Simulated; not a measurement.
# NbGa3, r2SCANh: a self-consistent calculation at fixed positions

Program: an electronic-structure code (development build), plane waves with its own PAW datasets. The cell is a known structure type with other elements put in, at an estimated volume. It was generated, and needn't be a real material.

## Input

Lengths are in Å, energies in eV and positions fractional. Keys for the starting density, mixing and convergence are left out.

```yaml
crystal:
  lattice:
    - [0.0, 3.7489064, 0.0]
    - [3.7489064, 0.0, 0.0]
    - [1.8744537, 1.8744537, -4.33971122]
  atoms:
    - { symbol: Nb, position: [0.0, 0.0, 0.0], spin: 1.0 }
    - { symbol: Ga, position: [0.5, 0.5, 0.0] }
    - { symbol: Ga, position: [0.25, 0.75, 0.5] }
    - { symbol: Ga, position: [0.75, 0.25, 0.5] }
kpoints:
  mp_grid: { grid: [3, 3, 3], shift: [0, 0, 0] }
magnetization:
  spin_polarized: true
scf:
  occupations: { method: gaussian, width: 0.0362 }
hamiltonian:
  pseudopotentials: { kind: paw }
  xc: r2scanh
basis:
  ecutwfc: 500
```

## Result

The hybrid ran on the mesh above. Its free energy and density were then corrected to a 5×5×4 mesh, by adding the change that an r2SCAN run showed between the two meshes.

- Free energy: -15934.0835 eV per cell, -3983.5209 eV per atom (its zero depends on the PAW datasets)
- Valence electrons: 52
- Spin: collinear
- Total spin moment of the cell: about 0.0 μB

Electrons near each atom are the smooth valence density's integral over a sphere (radii in Å: Nb 1.40, Ga 1.40). The spheres may overlap, only waves up to 11 Å⁻¹ are summed, and the values aren't ionic charges. The spin moments are the program's own, from other spheres that don't overlap.

| Atom | Electrons | Spin moment, μB |
|---|---|---|
| Nb 1 | 11.46 | 0.13 |
| Ga 2 | 12.35 | 0.00 |
| Ga 3 | 12.31 | -0.01 |
| Ga 4 | 12.31 | -0.01 |

Long-wave Fourier components of the smooth valence density, as its integral over the cell times exp(-iG·r), in electrons:

| h k l | d, Å | Re | Im |
|---|---|---|---|
| 0 0 1 | 4.340 | -1.40 | 0.00 |
| 0 1 0 | 3.442 | -1.90 | 0.00 |
| 0 1 1 | 3.442 | -1.90 | 0.00 |
| 1 0 0 | 3.442 | -1.90 | 0.00 |
| 1 0 1 | 3.442 | -1.90 | 0.00 |
| 1 1 1 | 2.651 | -2.66 | 0.00 |
| 1 -1 0 | 2.651 | -2.66 | 0.00 |
| 0 1 -1 | 2.290 | -3.12 | 0.00 |
| 1 0 -1 | 2.290 | -3.12 | 0.00 |
| 0 1 2 | 2.290 | -3.11 | 0.00 |
| 1 0 2 | 2.290 | -3.12 | 0.00 |
| 1 1 0 | 2.262 | 27.4 | 0.00 |
| 1 -1 1 | 2.262 | 27.4 | 0.00 |
| 1 -1 -1 | 2.262 | 27.4 | 0.00 |

This state isn't known to be the ground state.
